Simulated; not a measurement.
# Fe4Ti4O12, PBE +U: a self-consistent calculation at fixed positions

Program: an electronic-structure code (development build), plane waves with its own PAW datasets. The cell matches entry 9000911 of the Crystallography Open Database, at 1.022 times its volume per atom.

## Input

Lengths are in Å, energies in eV and positions fractional. Keys for the starting density, mixing and convergence are left out.

```yaml
crystal:
  lattice:
    - [0.0, 2.95901546, 9.46248848]
    - [5.12516126, 0.0, 0.0]
    - [0.0, -2.95901546, 4.73124424]
  atoms:
    - { symbol: Fe, position: [0.35542, 0.0, 0.35542] }
    - { symbol: Fe, position: [0.85542, 0.5, 0.35542] }
    - { symbol: Fe, position: [0.14458, 0.5, 0.64458] }
    - { symbol: Fe, position: [0.64458, 0.0, 0.64458] }
    - { symbol: Ti, position: [0.14645, 0.0, 0.14645] }
    - { symbol: Ti, position: [0.64645, 0.5, 0.14645] }
    - { symbol: Ti, position: [0.35355, 0.5, 0.85355] }
    - { symbol: Ti, position: [0.85355, 0.0, 0.85355] }
    - { symbol: O, position: [0.256575, 0.305725, 0.2214] }
    - { symbol: O, position: [0.756575, 0.805725, 0.2214] }
    - { symbol: O, position: [0.39185, 0.82955, 0.95085] }
    - { symbol: O, position: [0.89185, 0.32955, 0.95085] }
    - { symbol: O, position: [0.086125, 0.864725, 0.5623] }
    - { symbol: O, position: [0.586125, 0.364725, 0.5623] }
    - { symbol: O, position: [0.243425, 0.194275, 0.7786] }
    - { symbol: O, position: [0.743425, 0.694275, 0.7786] }
    - { symbol: O, position: [0.10815, 0.67045, 0.04915] }
    - { symbol: O, position: [0.60815, 0.17045, 0.04915] }
    - { symbol: O, position: [0.413875, 0.635275, 0.4377] }
    - { symbol: O, position: [0.913875, 0.135275, 0.4377] }
kpoints:
  mp_grid: { grid: [3, 4, 4], shift: [0.0, 0.5, 0.0] }
magnetization:
  spin_polarized: true
scf:
  occupations: { method: fermi_dirac }
hamiltonian:
  pseudopotentials: { kind: paw }
  xc: pbe
  hubbard:
    projectors: all-electron-ortho-atomic
    sites: [{ species: Ti, l: d, u: 3.77, j: 0.57 }]
basis:
  ecutwfc: 420
```

## Result

- Free energy: -34733.1066 eV per cell, -1736.6553 eV per atom (its zero depends on the PAW datasets)
- Energy extrapolated to zero smearing: -34732.9419 eV per cell
- Valence electrons: 184
- k-points at the start of the run: 24
- Spin: collinear
- Total spin moment of the cell: about 16.0 μB

Electrons near each atom are the smooth valence density's integral over a sphere (radii in Å: Fe 1.40, Ti 1.40, O 0.95). The spheres may overlap, only waves up to 11 Å⁻¹ are summed, and the values aren't ionic charges. The spin moments are the program's own, from other spheres that don't overlap.

| Atom | Electrons | Spin moment, μB |
|---|---|---|
| Fe 1 | 15.35 | 3.37 |
| Fe 2 | 15.35 | 3.37 |
| Fe 3 | 15.35 | 3.37 |
| Fe 4 | 15.35 | 3.37 |
| Ti 5 | 11.88 | 0.04 |
| Ti 6 | 11.88 | 0.04 |
| Ti 7 | 11.88 | 0.04 |
| Ti 8 | 11.88 | 0.04 |
| O 9 | 5.75 | 0.09 |
| O 10 | 5.75 | 0.09 |
| O 11 | 5.75 | 0.09 |
| O 12 | 5.75 | 0.09 |
| O 13 | 5.75 | 0.09 |
| O 14 | 5.75 | 0.09 |
| O 15 | 5.75 | 0.09 |
| O 16 | 5.75 | 0.09 |
| O 17 | 5.75 | 0.09 |
| O 18 | 5.75 | 0.09 |
| O 19 | 5.75 | 0.09 |
| O 20 | 5.75 | 0.09 |

Long-wave Fourier components of the smooth valence density, as its integral over the cell times exp(-iG·r), in electrons:

| h k l | d, Å | Re | Im |
|---|---|---|---|
| 2 0 1 | 4.731 | 8.76 | 0.00 |
| 0 0 1 | 4.236 | -6.48 | 0.00 |
| 1 1 0 | 4.236 | -6.48 | 0.00 |
| 1 -1 0 | 4.236 | -6.48 | 0.00 |
| 2 0 0 | 3.763 | -27.4 | 0.00 |
| 1 1 1 | 3.763 | -27.4 | 0.00 |
| 1 -1 1 | 3.763 | -27.4 | 0.00 |
| 2 0 2 | 2.772 | -56.3 | 0.00 |
| 3 1 1 | 2.772 | -56.3 | 0.00 |
| 3 -1 1 | 2.772 | -56.3 | 0.00 |
| 1 1 -1 | 2.563 | 43.1 | 0.00 |
| 1 -1 -1 | 2.563 | 43.1 | 0.00 |
| 0 2 0 | 2.563 | 43.1 | 0.00 |
| 4 0 1 | 2.392 | 1.79 | 0.00 |

This state isn't known to be the ground state.
